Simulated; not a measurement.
# TaGa2Te4, r2SCAN: a self-consistent calculation at fixed positions

Program: an electronic-structure code (development build), plane waves with its own PAW datasets. The cell is a known structure type with other elements put in, then strained and with its atoms displaced. It was generated, and needn't be a real material.

## Input

Lengths are in Å, energies in eV and positions fractional. Keys for the starting density, mixing and convergence are left out.

```yaml
crystal:
  lattice:
    - [-0.009215, 5.918754, -0.009872]
    - [6.073673, -0.009215, -0.232]
    - [3.257071, 2.964338, -6.198463]
  atoms:
    - { symbol: Ta, position: [0.02169, 0.028977, 0.980222] }
    - { symbol: Ga, position: [0.777012, 0.211389, 0.51215] }
    - { symbol: Ga, position: [0.491172, 0.532022, 0.981968] }
    - { symbol: Te, position: [0.430682, 0.415184, 0.69218] }
    - { symbol: Te, position: [0.56458, 0.11158, 0.298321] }
    - { symbol: Te, position: [0.874956, 0.859863, 0.743973] }
    - { symbol: Te, position: [0.131036, 0.592884, 0.272251] }
kpoints:
  mp_grid: { grid: [4, 4, 3], shift: [0.0, 0.5, 0.0] }
magnetization:
  spin_polarized: false
scf:
  occupations: { method: fermi_dirac }
  lower_state_search: "off"
hamiltonian:
  pseudopotentials: { kind: paw }
  xc: r2scan
basis:
  ecutwfc: 500
```

## Result

- Free energy: -45502.6714 eV per cell, -6500.3816 eV per atom (its zero depends on the PAW datasets)
- Energy extrapolated to zero smearing: -45502.5810 eV per cell
- Valence electrons: 103
- k-points at the start of the run: 24
- Spin: not polarised

Electrons near each atom are the smooth valence density's integral over a sphere (radii in Å: Ta 1.40, Ga 1.40, Te 1.40). The spheres may overlap, only waves up to 11 Å⁻¹ are summed, and the values aren't ionic charges.

| Atom | Electrons |
|---|---|
| Ta 1 | 10.92 |
| Ga 2 | 12.37 |
| Ga 3 | 12.14 |
| Te 4 | 14.20 |
| Te 5 | 14.10 |
| Te 6 | 14.35 |
| Te 7 | 14.24 |

Long-wave Fourier components of the smooth valence density, as its integral over the cell times exp(-iG·r), in electrons:

| h k l | d, Å | Re | Im |
|---|---|---|---|
| 0 0 1 | 6.064 | -0.87 | 3.33 |
| 0 1 1 | 5.592 | -5.52 | 14.2 |
| 1 0 1 | 5.326 | -6.14 | -10.7 |
| 1 0 0 | 5.312 | -5.16 | 8.37 |
| 0 1 0 | 5.266 | -2.29 | -8.26 |
| 1 -1 0 | 4.242 | 10.1 | 4.32 |
| 1 1 1 | 4.228 | 8.91 | 1.41 |
| 1 1 2 | 3.561 | 27.7 | -43.1 |
| 1 -1 -1 | 3.561 | 25.5 | -42.5 |
| 0 1 2 | 3.486 | -0.01 | -5.70 |
| 1 -1 1 | 3.397 | 26.6 | 40.7 |
| 1 1 0 | 3.382 | 24.7 | 35.5 |
| 1 0 2 | 3.344 | -0.70 | 9.20 |
| 1 0 -1 | 3.333 | 8.16 | -10.3 |

This state isn't known to be the ground state.
